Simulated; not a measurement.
# Sr4S4Cr4Sn4, PBEsol: a self-consistent calculation at fixed positions

Program: an electronic-structure code (development build), plane waves with its own PAW datasets. The cell is a known structure type with other elements put in, at an estimated volume. It was generated, and needn't be a real material.

## Input

Lengths are in Å, energies in eV and positions fractional. Keys for the starting density, mixing and convergence are left out.

```yaml
crystal:
  lattice:
    - [4.22185923, 4.22185923, 0.0]
    - [0.0, 4.22185923, 9.24092145]
    - [4.22185923, 0.0, 9.24092145]
  symmetry: { detect: false, time_reversal: true }
  atoms:
    - { symbol: Sr, position: [0.16615, 0.08385, 0.08385] }
    - { symbol: Sr, position: [0.66615, 0.58385, 0.58385] }
    - { symbol: Sr, position: [0.33385, 0.41615, 0.41615] }
    - { symbol: Sr, position: [0.83385, 0.91615, 0.91615] }
    - { symbol: S, position: [0.4176, 0.8324, 0.8324] }
    - { symbol: S, position: [0.9176, 0.3324, 0.3324] }
    - { symbol: S, position: [0.0824, 0.6676, 0.6676] }
    - { symbol: S, position: [0.5824, 0.1676, 0.1676] }
    - { symbol: Cr, position: [0.0, 0.75, 0.25], spin: 3.0 }
    - { symbol: Cr, position: [0.5, 0.25, 0.75], spin: 3.0 }
    - { symbol: Cr, position: [0.0, 0.25, 0.75], spin: 3.0 }
    - { symbol: Cr, position: [0.5, 0.75, 0.25], spin: 3.0 }
    - { symbol: Sn, position: [0.25, 0.5, 0.0] }
    - { symbol: Sn, position: [0.75, 0.0, 0.5] }
    - { symbol: Sn, position: [0.25, 0.0, 0.5] }
    - { symbol: Sn, position: [0.75, 0.5, 0.0] }
kpoints:
  mp_grid: { grid: [3, 3, 3], shift: [0.0, 0.0, 0.0] }
magnetization:
  spin_polarized: true
scf:
  occupations: { method: fermi_dirac, width: 0.0228 }
  lower_state_search: standard
hamiltonian:
  pseudopotentials: { kind: paw }
  xc: pbesol
basis:
  ecutwfc: 420
```

## Result

- Free energy: -54688.1533 eV per cell, -3418.0096 eV per atom (its zero depends on the PAW datasets)
- Energy extrapolated to zero smearing: -54688.1433 eV per cell
- Valence electrons: 176
- k-points at the start of the run: 14
- Spin: collinear
- Total spin moment of the cell: about 0.0 μB

Electrons near each atom are the smooth valence density's integral over a sphere (radii in Å: Sr 1.40, S 1.32, Cr 1.40, Sn 1.40). The spheres may overlap, only waves up to 11 Å⁻¹ are summed, and the values aren't ionic charges. The spin moments are the program's own, from other spheres that don't overlap.

| Atom | Electrons | Spin moment, μB |
|---|---|---|
| Sr 1 | 8.41 | 0.00 |
| Sr 2 | 8.41 | 0.00 |
| Sr 3 | 8.41 | 0.00 |
| Sr 4 | 8.41 | 0.00 |
| S 5 | 5.39 | 0.00 |
| S 6 | 5.39 | 0.00 |
| S 7 | 5.39 | 0.00 |
| S 8 | 5.39 | 0.00 |
| Cr 9 | 13.35 | -3.42 |
| Cr 10 | 13.35 | -3.42 |
| Cr 11 | 13.35 | 3.42 |
| Cr 12 | 13.35 | 3.42 |
| Sn 13 | 12.46 | -0.01 |
| Sn 14 | 12.46 | -0.01 |
| Sn 15 | 12.46 | 0.01 |
| Sn 16 | 12.46 | 0.01 |

Long-wave Fourier components of the smooth valence density, as its integral over the cell times exp(-iG·r), in electrons:

| h k l | d, Å | Re | Im |
|---|---|---|---|
| 0 1 1 | 9.241 | 7.91 | 0.00 |
| 0 2 2 | 4.620 | 67.6 | 0.00 |
| 1 0 -1 | 3.840 | 8.12 | 0.00 |
| 1 1 2 | 3.840 | -8.12 | 0.00 |
| 1 2 1 | 3.840 | -8.12 | 0.00 |
| 1 -1 0 | 3.840 | 8.12 | 0.00 |
| 1 2 3 | 3.117 | -26.2 | 0.00 |
| 1 3 2 | 3.117 | -26.2 | 0.00 |
| 1 -2 -1 | 3.117 | 26.2 | 0.00 |
| 1 -1 -2 | 3.117 | 26.2 | 0.00 |
| 0 3 3 | 3.080 | -2.94 | 0.00 |
| 0 1 -1 | 2.985 | -40.9 | 0.00 |
| 2 1 1 | 2.985 | 40.9 | 0.00 |
| 0 0 2 | 2.841 | -1.49 | 0.00 |

This state isn't known to be the ground state.
